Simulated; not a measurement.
# Rh11Ge8Yb2, LDA: a self-consistent calculation at fixed positions

Program: an electronic-structure code (development build), plane waves with its own PAW datasets. The cell is a crystal's, with a point defect. It was generated, and needn't be a real material.

## Input

Lengths are in Å, energies in eV and positions fractional. Keys for the starting density, mixing and convergence are left out.

```yaml
crystal:
  lattice:
    - [7.050088, -0.006972, 0.022533]
    - [-3.519343, 6.175965, 3.646154]
    - [0.023477, 0.002793, 7.310198]
  atoms:
    - { symbol: Rh, position: [0.210309, 0.81528, 0.345462] }
    - { symbol: Rh, position: [0.193662, 0.801302, 0.87255] }
    - { symbol: Rh, position: [0.600759, 0.822826, 0.345232] }
    - { symbol: Rh, position: [0.593271, 0.789145, 0.84088] }
    - { symbol: Rh, position: [0.22928, 0.434775, 0.017719] }
    - { symbol: Rh, position: [0.199701, 0.375916, 0.565839] }
    - { symbol: Ge, position: [0.770995, 0.156216, 0.182173] }
    - { symbol: Ge, position: [0.830373, 0.187906, 0.6536] }
    - { symbol: Ge, position: [0.377366, 0.179068, 0.131807] }
    - { symbol: Ge, position: [0.344605, 0.190304, 0.617267] }
    - { symbol: Ge, position: [0.815845, 0.618023, 0.434714] }
    - { symbol: Ge, position: [0.829203, 0.644294, 0.918882] }
    - { symbol: Ge, position: [0.332362, 0.664954, 0.163201] }
    - { symbol: Ge, position: [0.291863, 0.639194, 0.691915] }
    - { symbol: Yb, position: [0.996315, 0.983443, 0.029627] }
    - { symbol: Yb, position: [0.992244, 0.98966, 0.480336] }
    - { symbol: Rh, position: [0.523897, 0.457113, 0.269392] }
    - { symbol: Rh, position: [0.542544, 0.491418, 0.735009] }
    - { symbol: Rh, position: [0.933646, 0.476717, 0.76263] }
    - { symbol: Rh, position: [0.544138, 0.033104, 0.50933] }
    - { symbol: Rh, position: [0.542846, 0.059187, 0.973765] }
kpoints:
  mp_grid: { grid: [3, 3, 3], shift: [0.5, 0.5, 0.0] }
magnetization:
  spin_polarized: false
scf:
  occupations: { method: fermi_dirac }
  lower_state_search: "off"
hamiltonian:
  pseudopotentials: { kind: paw }
  xc: lda
basis:
  ecutwfc: 420
```

## Result

- Free energy: -129920.3770 eV per cell, -6186.6846 eV per atom (its zero depends on the PAW datasets)
- Energy extrapolated to zero smearing: -129920.1180 eV per cell
- Valence electrons: 347
- k-points at the start of the run: 14
- Spin: not polarised

Electrons near each atom are the smooth valence density's integral over a sphere (radii in Å: Rh 1.40, Ge 1.40, Yb 1.40). The spheres may overlap, only waves up to 11 Å⁻¹ are summed, and the values aren't ionic charges.

| Atom | Electrons |
|---|---|
| Rh 1 | 16.67 |
| Rh 2 | 16.69 |
| Rh 3 | 16.92 |
| Rh 4 | 16.77 |
| Rh 5 | 16.84 |
| Rh 6 | 16.92 |
| Ge 7 | 13.85 |
| Ge 8 | 13.48 |
| Ge 9 | 13.52 |
| Ge 10 | 13.97 |
| Ge 11 | 13.42 |
| Ge 12 | 13.55 |
| Ge 13 | 13.72 |
| Ge 14 | 14.45 |
| Yb 15 | 22.21 |
| Yb 16 | 22.22 |
| Rh 17 | 16.51 |
| Rh 18 | 16.55 |
| Rh 19 | 16.66 |
| Rh 20 | 16.63 |
| Rh 21 | 16.59 |

Long-wave Fourier components of the smooth valence density, as its integral over the cell times exp(-iG·r), in electrons:

| h k l | d, Å | Re | Im |
|---|---|---|---|
| 0 1 1 | 6.292 | -0.57 | -19.8 |
| 0 0 1 | 6.287 | -0.92 | 15.1 |
| 0 1 0 | 6.171 | 14.0 | 21.5 |
| 1 -1 0 | 6.127 | 10.7 | 14.4 |
| 1 0 0 | 6.117 | -17.6 | -14.9 |
| 1 0 1 | 5.091 | -3.34 | 7.86 |
| 1 -1 -1 | 5.058 | -4.64 | 11.4 |
| 1 -1 1 | 3.929 | -10.5 | -15.0 |
| 1 1 1 | 3.925 | 16.2 | -12.2 |
| 1 -2 -1 | 3.916 | 3.09 | -19.0 |
| 1 0 -1 | 3.908 | -0.13 | -17.9 |
| 0 1 2 | 3.655 | -18.3 | -10.1 |
| 0 2 1 | 3.586 | 3.17 | -3.38 |
| 0 1 -1 | 3.584 | -4.67 | 35.1 |

This state isn't known to be the ground state.
